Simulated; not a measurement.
# Rh4Si4Nb4, PBE: a self-consistent calculation at fixed positions

Program: an electronic-structure code (development build), plane waves with its own PAW datasets. The cell is strained, with displaced atoms. It was generated, and needn't be a real material.

## Input

Lengths are in Å, energies in eV and positions fractional. Keys for the starting density, mixing and convergence are left out.

```yaml
crystal:
  lattice:
    - [6.50937, 0.008496, 0.001147]
    - [0.004987, 3.827399, -0.005294]
    - [0.00131, -0.0103, 7.450816]
  atoms:
    - { symbol: Rh, position: [0.14464, 0.258016, 0.576832] }
    - { symbol: Rh, position: [0.364472, 0.772516, 0.065978] }
    - { symbol: Rh, position: [0.656706, 0.21594, 0.938953] }
    - { symbol: Rh, position: [0.83303, 0.807681, 0.445819] }
    - { symbol: Si, position: [0.757598, 0.252272, 0.613044] }
    - { symbol: Si, position: [0.721313, 0.771962, 0.128248] }
    - { symbol: Si, position: [0.254721, 0.281485, 0.873099] }
    - { symbol: Si, position: [0.223344, 0.748846, 0.355879] }
    - { symbol: Nb, position: [0.036999, 0.265716, 0.17118] }
    - { symbol: Nb, position: [0.505227, 0.738522, 0.668266] }
    - { symbol: Nb, position: [0.530236, 0.292276, 0.312433] }
    - { symbol: Nb, position: [0.970375, 0.796043, 0.837368] }
kpoints:
  mp_grid: { grid: [3, 5, 3], shift: [0.5, 0.5, 0.0] }
magnetization:
  spin_polarized: false
scf:
  occupations: { method: fermi_dirac, width: 0.0501 }
  lower_state_search: "off"
hamiltonian:
  pseudopotentials: { kind: paw }
  xc: pbe
basis:
  ecutwfc: 420
```

## Result

- Free energy: -46372.5527 eV per cell, -3864.3794 eV per atom (its zero depends on the PAW datasets)
- Energy extrapolated to zero smearing: -46372.5368 eV per cell
- Valence electrons: 136
- k-points at the start of the run: 23
- Spin: not polarised

Electrons near each atom are the smooth valence density's integral over a sphere (radii in Å: Rh 1.40, Si 1.40, Nb 1.40). The spheres may overlap, only waves up to 11 Å⁻¹ are summed, and the values aren't ionic charges.

| Atom | Electrons |
|---|---|
| Rh 1 | 16.42 |
| Rh 2 | 16.62 |
| Rh 3 | 16.58 |
| Rh 4 | 16.65 |
| Si 5 | 4.21 |
| Si 6 | 4.09 |
| Si 7 | 3.86 |
| Si 8 | 3.78 |
| Nb 9 | 11.27 |
| Nb 10 | 11.26 |
| Nb 11 | 11.30 |
| Nb 12 | 11.25 |

Long-wave Fourier components of the smooth valence density, as the integral over the cell of the density times exp(-iG·r), in electrons:

| h k l | d, Å | Re | Im |
|---|---|---|---|
| 0 0 1 | 7.451 | 1.69 | 0.21 |
| 1 0 0 | 6.509 | -1.77 | 4.39 |
| 1 0 1 | 4.903 | -14.1 | 0.81 |
| 1 0 -1 | 4.901 | -10.9 | -4.67 |
| 0 1 0 | 3.827 | 6.95 | -0.71 |
| 0 0 2 | 3.725 | 15.5 | -3.87 |
| 0 1 -1 | 3.408 | 6.31 | -2.64 |
| 0 1 1 | 3.401 | -1.80 | 1.72 |
| 1 1 0 | 3.303 | 0.76 | 1.88 |
| 1 -1 0 | 3.296 | 5.48 | 9.14 |
| 2 0 0 | 3.255 | 7.80 | -5.10 |
| 1 0 2 | 3.234 | -24.2 | 4.31 |
| 1 0 -2 | 3.233 | 25.1 | 2.39 |
| 1 1 -1 | 3.022 | 23.0 | 0.80 |

This state isn't known to be the ground state.
